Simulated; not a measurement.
# HfBa2H, HSE06: a self-consistent calculation at fixed positions

Program: an electronic-structure code (development build), plane waves with its own PAW datasets. The cell is a known structure type with other elements put in, then strained and with its atoms displaced. It was generated, and needn't be a real material.

## Input

Lengths are in Å, energies in eV and positions fractional. Keys for the starting density, mixing and convergence are left out.

```yaml
crystal:
  lattice:
    - [4.19526, 0.007115, -0.007893]
    - [-2.091468, 3.64172, -0.010595]
    - [-0.0175, -2.458672, 7.07356]
  atoms:
    - { symbol: Hf, position: [0.461412, 0.02855, 0.490043] }
    - { symbol: Ba, position: [0.258499, 0.499893, 0.724268] }
    - { symbol: Ba, position: [0.750048, 0.517931, 0.268573] }
    - { symbol: H, position: [0.01127, 0.025778, 0.002042] }
kpoints:
  mp_grid: { grid: [3, 3, 2], shift: [0, 0, 0] }
magnetization:
  spin_polarized: false
scf:
  occupations: { method: gaussian, width: 0.056 }
hamiltonian:
  pseudopotentials: { kind: paw }
  xc: hse06
basis:
  ecutwfc: 420
```

## Result

The hybrid ran on the mesh above. Its free energy and density were then corrected to a 5×5×3 mesh, by adding the change that a PBE run showed between the two meshes.

- Free energy: -27640.8396 eV per cell, -6910.2099 eV per atom (its zero depends on the PAW datasets)
- Valence electrons: 47
- k-points at the start of the run: 10
- Spin: not polarised

Electrons near each atom are the smooth valence density's integral over a sphere (radii in Å: Hf 1.40, Ba 1.40, H 0.66). The spheres may overlap, only waves up to 11 Å⁻¹ are summed, and the values aren't ionic charges.

| Atom | Electrons |
|---|---|
| Hf 1 | 24.26 |
| Ba 2 | 7.57 |
| Ba 3 | 7.59 |
| H 4 | 0.57 |

Long-wave Fourier components of the smooth valence density, as its integral over the cell times exp(-iG·r), in electrons:

| h k l | d, Å | Re | Im |
|---|---|---|---|
| 0 0 1 | 7.064 | -25.2 | -1.56 |
| 0 1 -1 | 3.597 | -17.1 | 4.45 |
| 1 0 0 | 3.584 | -18.0 | -4.70 |
| 1 -1 0 | 3.578 | -15.9 | -7.81 |
| 0 0 2 | 3.532 | 11.3 | 1.97 |
| 1 0 -1 | 3.451 | 11.0 | 3.76 |
| 0 1 0 | 3.438 | 10.9 | -3.04 |
| 1 -1 1 | 3.436 | 9.07 | 8.44 |
| 0 1 -2 | 3.014 | 23.9 | -5.97 |
| 1 -1 -1 | 2.994 | 23.4 | 6.20 |
| 1 0 1 | 2.991 | 23.9 | 5.07 |
| 1 0 -2 | 2.772 | -13.9 | -2.07 |
| 1 -1 2 | 2.758 | -12.2 | -8.38 |
| 0 1 1 | 2.753 | -14.5 | 1.73 |

This state isn't known to be the ground state.
